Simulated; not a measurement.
# Tl2Rh2, r2SCAN: a self-consistent calculation at fixed positions

Program: an electronic-structure code (development build), plane waves with its own PAW datasets. The cell is a known structure type with other elements put in, then strained and with its atoms displaced. It was generated, and needn't be a real material.

## Input

Lengths are in Å, energies in eV and positions fractional. Keys for the starting density, mixing and convergence are left out.

```yaml
crystal:
  lattice:
    - [4.64374, -0.024559, 0.01305]
    - [-2.343139, 3.95754, 0.043973]
    - [0.016319, 0.07292, 5.599591]
  atoms:
    - { symbol: Tl, position: [0.310545, 0.566424, 0.270271] }
    - { symbol: Tl, position: [0.626887, 0.342344, 0.751103] }
    - { symbol: Rh, position: [0.918888, 0.963833, 0.058892] }
    - { symbol: Rh, position: [0.956087, 0.026443, 0.555284] }
kpoints:
  mp_grid: { grid: [5, 5, 3], shift: [0.0, 0.0, 0.0] }
magnetization:
  spin_polarized: false
scf:
  occupations: { method: fermi_dirac }
  lower_state_search: "off"
hamiltonian:
  pseudopotentials: { kind: paw }
  xc: r2scan
basis:
  ecutwfc: 500
```

## Result

- Free energy: -35745.7885 eV per cell, -8936.4471 eV per atom (its zero depends on the PAW datasets)
- Energy extrapolated to zero smearing: -35745.7065 eV per cell
- Valence electrons: 60
- k-points at the start of the run: 38
- Spin: not polarised

Electrons near each atom are the smooth valence density's integral over a sphere (radii in Å: Tl 1.40, Rh 1.40). The spheres may overlap, only waves up to 11 Å⁻¹ are summed, and the values aren't ionic charges.

| Atom | Electrons |
|---|---|
| Tl 1 | 11.32 |
| Tl 2 | 11.23 |
| Rh 3 | 16.04 |
| Rh 4 | 16.09 |

Long-wave Fourier components of the smooth valence density, as its integral over the cell times exp(-iG·r), in electrons:

| h k l | d, Å | Re | Im |
|---|---|---|---|
| 0 0 1 | 5.598 | -1.38 | -0.23 |
| 1 -1 0 | 4.021 | 22.0 | 9.47 |
| 1 0 0 | 3.983 | 14.3 | 8.00 |
| 0 1 0 | 3.944 | 12.5 | -3.04 |
| 1 -1 -1 | 3.278 | -13.8 | -0.82 |
| 1 0 1 | 3.273 | -12.1 | 0.88 |
| 0 1 1 | 3.264 | 11.5 | 6.28 |
| 1 -1 1 | 3.253 | 14.7 | -4.42 |
| 1 0 -1 | 3.218 | 10.4 | 5.51 |
| 0 1 -1 | 3.186 | -10.0 | 1.34 |
| 0 0 2 | 2.799 | 2.54 | -11.6 |
| 2 -1 0 | 2.322 | 20.9 | 12.2 |
| 0 1 2 | 2.311 | 19.1 | -9.28 |
| 1 0 2 | 2.310 | 21.8 | -4.80 |

This state isn't known to be the ground state.
